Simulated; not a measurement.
# La4Ni4As4O4, PBE with on-site exact exchange: a self-consistent calculation at fixed positions

Program: an electronic-structure code (development build), plane waves with its own PAW datasets. The cell is a known structure type with other elements put in, at an estimated volume. It was generated, and needn't be a real material.

## Input

Lengths are in Å, energies in eV and positions fractional. Keys for the starting density, mixing and convergence are left out.

```yaml
crystal:
  lattice:
    - [3.98640326, 3.98640326, 0.0]
    - [0.0, 3.98640326, 8.86444977]
    - [3.98640326, 0.0, 8.86444977]
  atoms:
    - { symbol: La, position: [0.18175, 0.06825, 0.06825] }
    - { symbol: La, position: [0.68175, 0.56825, 0.56825] }
    - { symbol: La, position: [0.31825, 0.43175, 0.43175] }
    - { symbol: La, position: [0.81825, 0.93175, 0.93175] }
    - { symbol: Ni, position: [0.25, 0.0, 0.5] }
    - { symbol: Ni, position: [0.75, 0.5, 0.0] }
    - { symbol: Ni, position: [0.25, 0.5, 0.0] }
    - { symbol: Ni, position: [0.75, 0.0, 0.5] }
    - { symbol: As, position: [0.41875, 0.83125, 0.83125] }
    - { symbol: As, position: [0.91875, 0.33125, 0.33125] }
    - { symbol: As, position: [0.08125, 0.66875, 0.66875] }
    - { symbol: As, position: [0.58125, 0.16875, 0.16875] }
    - { symbol: O, position: [0.0, 0.25, 0.75] }
    - { symbol: O, position: [0.5, 0.75, 0.25] }
    - { symbol: O, position: [0.0, 0.75, 0.25] }
    - { symbol: O, position: [0.5, 0.25, 0.75] }
kpoints:
  mp_grid: { grid: [4, 4, 4], shift: [0.0, 0.0, 0.0] }
magnetization:
  spin_polarized: true
scf:
  occupations: { method: fermi_dirac }
hamiltonian:
  pseudopotentials: { kind: paw }
  xc: pbe
  hubbard:
    projectors: all-electron-ortho-atomic
    sites: [{ species: Ni, l: d, exx: { coeff: 0.23 } }]
basis:
  ecutwfc: 420
```

## Result

- Free energy: -70028.7157 eV per cell, -4376.7947 eV per atom (its zero depends on the PAW datasets)
- Energy extrapolated to zero smearing: -70028.6458 eV per cell
- Valence electrons: 200
- k-points at the start of the run: 13
- Spin: collinear
- Total spin moment of the cell: about 4.0 μB

Electrons near each atom are the smooth valence density's integral over a sphere (radii in Å: La 1.40, Ni 1.38, As 1.40, O 0.95). The spheres may overlap, only waves up to 11 Å⁻¹ are summed, and the values aren't ionic charges. The spin moments are the program's own, from other spheres that don't overlap.

| Atom | Electrons | Spin moment, μB |
|---|---|---|
| La 1 | 8.39 | 0.01 |
| La 2 | 8.39 | 0.01 |
| La 3 | 8.39 | 0.01 |
| La 4 | 8.39 | 0.01 |
| Ni 5 | 17.49 | 0.95 |
| Ni 6 | 17.49 | 0.95 |
| Ni 7 | 17.49 | 0.95 |
| Ni 8 | 17.49 | 0.95 |
| As 9 | 14.21 | -0.01 |
| As 10 | 14.21 | -0.01 |
| As 11 | 14.21 | -0.01 |
| As 12 | 14.21 | -0.01 |
| O 13 | 5.75 | 0.00 |
| O 14 | 5.75 | 0.00 |
| O 15 | 5.75 | 0.00 |
| O 16 | 5.75 | 0.00 |

Long-wave Fourier components of the smooth valence density, as its integral over the cell times exp(-iG·r), in electrons:

| h k l | d, Å | Re | Im |
|---|---|---|---|
| 0 1 1 | 8.864 | -50.6 | 0.00 |
| 0 2 2 | 4.432 | 57.7 | 0.00 |
| 1 0 -1 | 3.636 | -22.3 | 0.00 |
| 1 1 2 | 3.636 | 22.3 | 0.00 |
| 1 2 1 | 3.636 | 22.3 | 0.00 |
| 1 -1 0 | 3.636 | -22.3 | 0.00 |
| 1 2 3 | 2.964 | -51.3 | 0.00 |
| 1 3 2 | 2.964 | -51.3 | 0.00 |
| 1 -2 -1 | 2.964 | 51.3 | 0.00 |
| 1 -1 -2 | 2.964 | 51.3 | 0.00 |
| 0 3 3 | 2.955 | -9.13 | 0.00 |
| 0 1 -1 | 2.819 | -17.1 | 0.00 |
| 2 1 1 | 2.819 | 17.1 | 0.00 |
| 0 0 2 | 2.686 | 23.7 | 0.00 |

This state isn't known to be the ground state.
